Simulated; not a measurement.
# Rh2La2Cd4, PBEsol: a self-consistent calculation at fixed positions

Program: an electronic-structure code (development build), plane waves with its own PAW datasets. The cell is a known structure type with other elements put in, then strained and with its atoms displaced. It was generated, and needn't be a real material.

## Input

Lengths are in Å, energies in eV and positions fractional. Keys for the starting density, mixing and convergence are left out.

```yaml
crystal:
  lattice:
    - [4.606145, -0.008914, -0.020146]
    - [2.313272, -5.250668, 0.01023]
    - [0.03574, 0.031478, -8.110914]
  atoms:
    - { symbol: Rh, position: [0.776858, 0.400215, 0.743637] }
    - { symbol: Rh, position: [0.214701, 0.578167, 0.246597] }
    - { symbol: La, position: [0.07237, 0.8718, 0.766525] }
    - { symbol: La, position: [0.942093, 0.128552, 0.243178] }
    - { symbol: Cd, position: [0.333405, 0.294545, 0.94897] }
    - { symbol: Cd, position: [0.65358, 0.732628, 0.42757] }
    - { symbol: Cd, position: [0.67158, 0.689703, 0.065158] }
    - { symbol: Cd, position: [0.363606, 0.305533, 0.528671] }
kpoints:
  mp_grid: { grid: [4, 4, 3], shift: [0.0, 0.0, 0.0] }
magnetization:
  spin_polarized: false
scf:
  occupations: { method: cold, width: 0.0176 }
  lower_state_search: "off"
hamiltonian:
  pseudopotentials: { kind: paw }
  xc: pbesol
basis:
  ecutwfc: 420
```

## Result

- Free energy: -57739.3293 eV per cell, -7217.4162 eV per atom (its zero depends on the PAW datasets)
- Energy extrapolated to zero smearing: -57739.3293 eV per cell
- Valence electrons: 136
- k-points at the start of the run: 26
- Spin: not polarised

Electrons near each atom are the smooth valence density's integral over a sphere (radii in Å: Rh 1.40, La 1.40, Cd 1.40). The spheres may overlap, only waves up to 11 Å⁻¹ are summed, and the values aren't ionic charges.

| Atom | Electrons |
|---|---|
| Rh 1 | 16.11 |
| Rh 2 | 16.23 |
| La 3 | 8.18 |
| La 4 | 8.19 |
| Cd 5 | 18.78 |
| Cd 6 | 18.77 |
| Cd 7 | 18.81 |
| Cd 8 | 18.78 |

Long-wave Fourier components of the smooth valence density, as its integral over the cell times exp(-iG·r), in electrons:

| h k l | d, Å | Re | Im |
|---|---|---|---|
| 0 0 1 | 8.111 | 0.78 | -6.50 |
| 0 1 0 | 5.246 | -33.2 | -1.34 |
| 0 1 -1 | 4.421 | -28.0 | -1.45 |
| 0 1 1 | 4.389 | 24.1 | 2.03 |
| 1 1 0 | 4.224 | -20.6 | 3.17 |
| 1 0 0 | 4.211 | -18.8 | 0.92 |
| 0 0 2 | 4.055 | 10.0 | 3.97 |
| 1 0 1 | 3.755 | 1.26 | 0.56 |
| 1 1 1 | 3.754 | 3.45 | 3.09 |
| 1 1 -1 | 3.739 | -5.08 | -10.3 |
| 1 0 -1 | 3.721 | 7.66 | -2.66 |
| 0 1 -2 | 3.221 | 0.28 | -7.82 |
| 0 1 2 | 3.196 | 1.69 | -0.82 |
| 1 0 2 | 2.938 | -29.4 | -5.83 |

This state isn't known to be the ground state.
